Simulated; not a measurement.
# B2O6Ba2Na2, PBE: a self-consistent calculation at fixed positions

Program: an electronic-structure code (development build), plane waves with its own PAW datasets. The cell is a slab in vacuum. It was generated, and needn't be a real material.

## Input

Lengths are in Å, energies in eV and positions fractional. Keys for the starting density, mixing and convergence are left out.

```yaml
crystal:
  lattice:
    - [5.390348, 0.0, 0.0]
    - [2.647762, -4.698715, 0.0]
    - [0.0, 0.0, 18.004441]
  atoms:
    - { symbol: B, position: [0.895582, 0.895958, 0.217534] }
    - { symbol: B, position: [0.185392, 0.178666, 0.045302] }
    - { symbol: O, position: [0.757207, 0.75726, 0.188355] }
    - { symbol: O, position: [0.321352, 0.320013, 0.069568] }
    - { symbol: Ba, position: [0.231542, 0.231549, 0.214258] }
    - { symbol: Ba, position: [0.841223, 0.854203, 0.044708] }
    - { symbol: O, position: [0.180779, 0.750512, 0.22731] }
    - { symbol: O, position: [0.321178, 0.90637, 0.035943] }
    - { symbol: O, position: [0.901479, 0.326513, 0.033932] }
    - { symbol: O, position: [0.750776, 0.174184, 0.225825] }
    - { symbol: Na, position: [0.586193, 0.582737, 0.297172] }
    - { symbol: Na, position: [0.53836, 0.548577, 0.129871] }
kpoints:
  mp_grid: { grid: [4, 4, 1], shift: [0.5, 0.5, 0.0] }
magnetization:
  spin_polarized: false
scf:
  occupations: { method: fermi_dirac }
  lower_state_search: "off"
hamiltonian:
  pseudopotentials: { kind: paw }
  xc: pbe
basis:
  ecutwfc: 420
```

## Result

- Free energy: -18600.6709 eV per cell, -1550.0559 eV per atom (its zero depends on the PAW datasets)
- Energy extrapolated to zero smearing: -18600.6241 eV per cell
- Valence electrons: 80
- k-points at the start of the run: 8
- Spin: not polarised

Electrons near each atom are the smooth valence density's integral over a sphere (radii in Å: B 1.15, O 0.95, Ba 1.40, Na 1.40). The spheres may overlap, only waves up to 11 Å⁻¹ are summed, and the values aren't ionic charges.

| Atom | Electrons |
|---|---|
| B 1 | 5.75 |
| B 2 | 6.04 |
| O 3 | 5.85 |
| O 4 | 5.86 |
| Ba 5 | 7.43 |
| Ba 6 | 7.40 |
| O 7 | 5.88 |
| O 8 | 5.91 |
| O 9 | 5.84 |
| O 10 | 5.92 |
| Na 11 | 8.31 |
| Na 12 | 8.47 |

Long-wave Fourier components of the smooth valence density, as its integral over the cell times exp(-iG·r), in electrons:

| h k l | d, Å | Re | Im |
|---|---|---|---|
| 0 0 1 | 18.004 | 39.6 | -53.2 |
| 0 0 2 | 9.002 | -9.21 | -32.0 |
| 0 0 3 | 6.002 | 0.89 | 0.46 |
| 0 1 0 | 4.699 | -4.75 | 3.56 |
| 1 0 0 | 4.696 | -5.44 | 3.46 |
| 1 1 0 | 4.655 | 4.22 | -7.32 |
| 0 1 1 | 4.546 | 6.53 | 4.09 |
| 0 1 -1 | 4.546 | -2.86 | -7.89 |
| 1 0 1 | 4.544 | 5.64 | 4.59 |
| 1 0 -1 | 4.544 | -3.08 | -8.27 |
| 1 1 1 | 4.507 | -5.99 | -8.60 |
| 1 1 -1 | 4.507 | -0.19 | 3.12 |
| 0 0 4 | 4.501 | 19.2 | -9.47 |
| 0 1 2 | 4.165 | 4.28 | -5.58 |

This state isn't known to be the ground state.
